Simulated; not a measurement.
# Bi2CO5, PBE: a self-consistent calculation at fixed positions

Program: an electronic-structure code (development build), plane waves with its own PAW datasets. The cell is strained, with displaced atoms. It was generated, and needn't be a real material.

## Input

Lengths are in Å, energies in eV and positions fractional. Keys for the starting density, mixing and convergence are left out.

```yaml
crystal:
  lattice:
    - [-0.165718, 3.81522, 0.158464]
    - [3.887582, -0.165847, 0.019259]
    - [1.826861, 1.544133, -6.642886]
  atoms:
    - { symbol: Bi, position: [0.023478, 0.989252, 0.998137] }
    - { symbol: Bi, position: [0.651004, 0.694601, 0.632738] }
    - { symbol: C, position: [0.356724, 0.368926, 0.317698] }
    - { symbol: O, position: [0.60579, 0.0875, 0.804092] }
    - { symbol: O, position: [0.109043, 0.583268, 0.802502] }
    - { symbol: O, position: [0.636381, 0.327319, 0.356269] }
    - { symbol: O, position: [0.032986, 0.325143, 0.400356] }
    - { symbol: O, position: [0.403693, 0.430034, 0.122001] }
kpoints:
  mp_grid: { grid: [5, 5, 3], shift: [0.0, 0.5, 0.0] }
magnetization:
  spin_polarized: false
scf:
  occupations: { method: gaussian, width: 0.0287 }
  lower_state_search: "off"
hamiltonian:
  pseudopotentials: { kind: paw }
  xc: pbe
basis:
  ecutwfc: 420
```

## Result

- Free energy: -27872.7743 eV per cell, -3484.0968 eV per atom (its zero depends on the PAW datasets)
- Energy extrapolated to zero smearing: -27872.7740 eV per cell
- Valence electrons: 64
- k-points at the start of the run: 38
- Spin: not polarised

Electrons near each atom are the smooth valence density's integral over a sphere (radii in Å: Bi 1.40, C 1.06, O 0.95). The spheres may overlap, only waves up to 11 Å⁻¹ are summed, and the values aren't ionic charges.

| Atom | Electrons |
|---|---|
| Bi 1 | 12.60 |
| Bi 2 | 12.76 |
| C 3 | 6.62 |
| O 4 | 5.70 |
| O 5 | 5.70 |
| O 6 | 6.28 |
| O 7 | 6.09 |
| O 8 | 5.92 |

Long-wave Fourier components of the smooth valence density, as the integral over the cell of the density times exp(-iG·r), in electrons:

| h k l | d, Å | Re | Im |
|---|---|---|---|
| 0 0 1 | 6.714 | 2.49 | 5.50 |
| 0 1 0 | 3.740 | -4.77 | -3.44 |
| 1 0 0 | 3.734 | -0.27 | 4.19 |
| 0 1 1 | 3.709 | -3.39 | 5.69 |
| 1 0 1 | 3.574 | 1.63 | -9.09 |
| 0 0 2 | 3.357 | -0.41 | 3.44 |
| 1 0 -1 | 3.022 | 12.8 | -8.15 |
| 0 1 -1 | 2.953 | 23.4 | -4.43 |
| 0 1 2 | 2.908 | 22.3 | 2.35 |
| 1 -1 0 | 2.837 | 9.28 | 2.62 |
| 1 0 2 | 2.782 | 12.4 | 6.36 |
| 1 -1 -1 | 2.663 | 6.04 | 2.78 |
| 1 1 1 | 2.601 | 9.35 | 1.25 |
| 1 -1 1 | 2.567 | 0.85 | -8.02 |

This state isn't known to be the ground state.
